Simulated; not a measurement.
# Ba8O8, r2SCAN +U: a self-consistent calculation at fixed positions

Program: an electronic-structure code (development build), plane waves with its own PAW datasets. The cell is a crystal's, with a point defect. It was generated, and needn't be a real material.

## Input

Lengths are in Å, energies in eV and positions fractional. Keys for the starting density, mixing and convergence are left out.

```yaml
crystal:
  lattice:
    - [0.0, 5.59199623, 5.59199623]
    - [5.59199623, 0.0, 5.59199623]
    - [5.59199623, 5.59199623, 0.0]
  atoms:
    - { symbol: Ba, position: [0.0, 0.0, 0.0] }
    - { symbol: Ba, position: [0.006030722, 0.006030722, 0.493969278] }
    - { symbol: Ba, position: [0.006030722, 0.493969278, 0.006030722] }
    - { symbol: Ba, position: [0.006030722, 0.493969278, 0.493969278] }
    - { symbol: Ba, position: [0.493969278, 0.006030722, 0.006030722] }
    - { symbol: Ba, position: [0.493969278, 0.006030722, 0.493969278] }
    - { symbol: Ba, position: [0.493969278, 0.493969278, 0.006030722] }
    - { symbol: Ba, position: [0.5, 0.5, 0.5] }
    - { symbol: O, position: [0.25, 0.25, 0.25] }
    - { symbol: O, position: [0.25, 0.25, 0.75] }
    - { symbol: O, position: [0.25, 0.75, 0.25] }
    - { symbol: O, position: [0.25, 0.75, 0.75] }
    - { symbol: O, position: [0.75, 0.25, 0.25] }
    - { symbol: O, position: [0.75, 0.25, 0.75] }
    - { symbol: O, position: [0.75, 0.75, 0.25] }
    - { symbol: O, position: [0.75, 0.75, 0.75], spin: 1.0 }
kpoints:
  mp_grid: { grid: [3, 3, 3], shift: [0.0, 0.0, 0.0] }
magnetization:
  spin_polarized: true
scf:
  occupations: { method: fermi_dirac, width: 0.012 }
hamiltonian:
  pseudopotentials: { kind: paw }
  xc: r2scan
  hubbard:
    projectors: all-electron-ortho-atomic
    sites: [{ species: O, l: p, u_eff: 8.06 }]
basis:
  ecutwfc: 500
total_charge: 1
```

## Result

- Free energy: -52281.6422 eV per cell, -3267.6026 eV per atom (its zero depends on the PAW datasets)
- Energy extrapolated to zero smearing: -52281.6422 eV per cell
- Valence electrons: 127
- k-points at the start of the run: 14 (the crystal's symmetry wasn't imposed)
- Spin: collinear
- Total spin moment of the cell: about 1.0 μB

Electrons near each atom are the smooth valence density's integral over a sphere (radii in Å: Ba 1.40, O 0.95). The spheres may overlap, only waves up to 11 Å⁻¹ are summed, and the values aren't ionic charges. The spin moments are the program's own, from other spheres that don't overlap.

| Atom | Electrons | Spin moment, μB |
|---|---|---|
| Ba 1 | 7.34 | 0.00 |
| Ba 2 | 7.34 | 0.00 |
| Ba 3 | 7.34 | 0.00 |
| Ba 4 | 7.33 | 0.01 |
| Ba 5 | 7.33 | 0.01 |
| Ba 6 | 7.34 | 0.00 |
| Ba 7 | 7.34 | 0.00 |
| Ba 8 | 7.34 | 0.00 |
| O 9 | 5.74 | 0.01 |
| O 10 | 5.71 | 0.00 |
| O 11 | 5.71 | 0.00 |
| O 12 | 5.71 | 0.00 |
| O 13 | 5.71 | 0.00 |
| O 14 | 5.71 | 0.00 |
| O 15 | 5.71 | 0.00 |
| O 16 | 5.47 | 0.93 |

Long-wave Fourier components of the smooth valence density, as its integral over the cell times exp(-iG·r), in electrons:

| h k l | d, Å | Re | Im |
|---|---|---|---|
| 0 0 1 | 6.457 | 0.00 | -2.00 |
| 0 1 0 | 6.457 | 0.00 | -2.00 |
| 1 0 0 | 6.457 | 0.00 | -2.00 |
| 1 1 1 | 6.457 | 0.00 | 2.00 |
| 0 1 1 | 5.592 | 0.37 | 0.00 |
| 1 0 1 | 5.592 | 0.51 | 0.00 |
| 1 1 0 | 5.592 | 0.51 | 0.00 |
| 0 1 -1 | 3.954 | -0.37 | 0.00 |
| 1 0 -1 | 3.954 | -0.25 | 0.00 |
| 1 1 2 | 3.954 | -0.25 | 0.00 |
| 1 2 1 | 3.954 | -0.25 | 0.00 |
| 1 -1 0 | 3.954 | -0.25 | 0.00 |
| 2 1 1 | 3.954 | -0.37 | 0.00 |
| 0 1 2 | 3.372 | 0.00 | -0.11 |

This state isn't known to be the ground state.
